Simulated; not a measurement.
# Se4TiZr, PBE: a self-consistent calculation at fixed positions

Program: an electronic-structure code (development build), plane waves with its own PAW datasets. The cell matches entry 1523424 of the Crystallography Open Database, at 0.980 times its volume per atom.

## Input

Lengths are in Å, energies in eV and positions fractional. Keys for the starting density, mixing and convergence are left out.

```yaml
crystal:
  lattice:
    - [6.058627, 0.0, 0.0]
    - [0.0, 3.644115, 0.0]
    - [0.0, 0.0, 6.157949]
  atoms:
    - { symbol: Se, position: [0.25, 0.0, 0.33] }
    - { symbol: Se, position: [0.75, 0.0, 0.67] }
    - { symbol: Ti, position: [0.0, 0.0, 0.0] }
    - { symbol: Se, position: [0.25, 0.5, 0.83] }
    - { symbol: Se, position: [0.75, 0.5, 0.17] }
    - { symbol: Zr, position: [0.0, 0.5, 0.5] }
kpoints:
  mp_grid: { grid: [3, 5, 3], shift: [0.5, 0.0, 0.5] }
magnetization:
  spin_polarized: false
scf:
  occupations: { method: fermi_dirac }
  lower_state_search: "off"
hamiltonian:
  pseudopotentials: { kind: paw }
  xc: pbe
basis:
  ecutwfc: 420
```

## Result

- Free energy: -28566.6969 eV per cell, -4761.1161 eV per atom (its zero depends on the PAW datasets)
- Energy extrapolated to zero smearing: -28566.6783 eV per cell
- Valence electrons: 88
- k-points at the start of the run: 15
- Spin: not polarised

Electrons near each atom are the smooth valence density's integral over a sphere (radii in Å: Se 1.40, Ti 1.40, Zr 1.40). The spheres may overlap, only waves up to 11 Å⁻¹ are summed, and the values aren't ionic charges.

| Atom | Electrons |
|---|---|
| Se 1 | 15.19 |
| Se 2 | 15.19 |
| Ti 3 | 10.95 |
| Se 4 | 15.14 |
| Se 5 | 15.14 |
| Zr 6 | 10.30 |

Long-wave Fourier components of the smooth valence density, as its integral over the cell times exp(-iG·r), in electrons:

| h k l | d, Å | Re | Im |
|---|---|---|---|
| 0 0 1 | 6.158 | 0.54 | 0.00 |
| 1 0 0 | 6.059 | 20.0 | 0.00 |
| 1 0 1 | 4.319 | 0.86 | 0.00 |
| 1 0 -1 | 4.319 | 0.89 | 0.00 |
| 0 1 0 | 3.644 | 1.11 | 0.00 |
| 0 1 1 | 3.136 | -7.96 | 0.00 |
| 0 1 -1 | 3.136 | -7.96 | 0.00 |
| 1 1 0 | 3.123 | 1.30 | 0.00 |
| 1 -1 0 | 3.123 | 1.30 | 0.00 |
| 0 0 2 | 3.079 | -10.3 | 0.00 |
| 2 0 0 | 3.029 | -30.6 | 0.00 |
| 1 1 1 | 2.785 | -24.3 | 0.00 |
| 1 1 -1 | 2.785 | 48.4 | 0.00 |
| 1 -1 1 | 2.785 | -24.3 | 0.00 |

This state isn't known to be the ground state.
